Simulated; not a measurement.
# PLiS4Zn, r2SCAN: a self-consistent calculation at fixed positions

Program: an electronic-structure code (development build), plane waves with its own PAW datasets. The cell is disordered. It was generated, and needn't be a real material.

## Input

Lengths are in Å, energies in eV and positions fractional. Keys for the starting density, mixing and convergence are left out.

```yaml
crystal:
  lattice:
    - [5.714961, -0.107281, 0.766528]
    - [0.17575, 4.988173, 0.094225]
    - [0.526331, -0.036748, 5.409014]
  atoms:
    - { symbol: P, position: [0.05678, 0.178314, 0.84104] }
    - { symbol: Li, position: [0.788481, 0.722087, 0.743523] }
    - { symbol: S, position: [0.677207, 0.621105, 0.271187] }
    - { symbol: S, position: [0.467968, 0.282847, 0.000226] }
    - { symbol: S, position: [0.094669, 0.919353, 0.279889] }
    - { symbol: S, position: [0.296074, 0.642211, 0.699192] }
    - { symbol: Zn, position: [0.513274, 0.123576, 0.491998] }
kpoints:
  mp_grid: { grid: [3, 4, 4], shift: [0.0, 0.5, 0.0] }
magnetization:
  spin_polarized: false
scf:
  occupations: { method: fermi_dirac }
  lower_state_search: "off"
hamiltonian:
  pseudopotentials: { kind: paw }
  xc: r2scan
basis:
  ecutwfc: 500
```

## Result

- Free energy: -7909.8576 eV per cell, -1129.9797 eV per atom (its zero depends on the PAW datasets)
- Energy extrapolated to zero smearing: -7909.7933 eV per cell
- Valence electrons: 44
- k-points at the start of the run: 24
- Spin: not polarised

Electrons near each atom are the smooth valence density's integral over a sphere (radii in Å: P 1.39, Li 1.40, S 1.32, Zn 1.40). The spheres may overlap, only waves up to 11 Å⁻¹ are summed, and the values aren't ionic charges.

| Atom | Electrons |
|---|---|
| P 1 | 3.84 |
| Li 2 | 2.38 |
| S 3 | 4.99 |
| S 4 | 4.99 |
| S 5 | 4.92 |
| S 6 | 5.00 |
| Zn 7 | 10.75 |

Long-wave Fourier components of the smooth valence density, as the integral over the cell of the density times exp(-iG·r), in electrons:

| h k l | d, Å | Re | Im |
|---|---|---|---|
| 1 0 0 | 5.614 | -10.6 | -2.00 |
| 0 0 1 | 5.291 | -6.88 | -0.08 |
| 0 1 0 | 4.991 | 5.30 | -3.54 |
| 1 0 1 | 4.381 | 11.1 | -0.44 |
| 1 1 0 | 3.760 | -2.11 | 5.84 |
| 1 -1 0 | 3.701 | 0.57 | -9.55 |
| 0 1 1 | 3.651 | -5.25 | -1.73 |
| 0 1 -1 | 3.610 | -7.10 | 2.79 |
| 1 0 -1 | 3.475 | 4.01 | -1.44 |
| 1 1 1 | 3.329 | 2.31 | -5.43 |
| 1 -1 1 | 3.258 | 2.00 | 1.17 |
| 1 1 -1 | 2.855 | 6.30 | -3.69 |
| 1 -1 -1 | 2.849 | 12.3 | 5.13 |
| 2 0 0 | 2.807 | 7.16 | -3.20 |

This state isn't known to be the ground state.
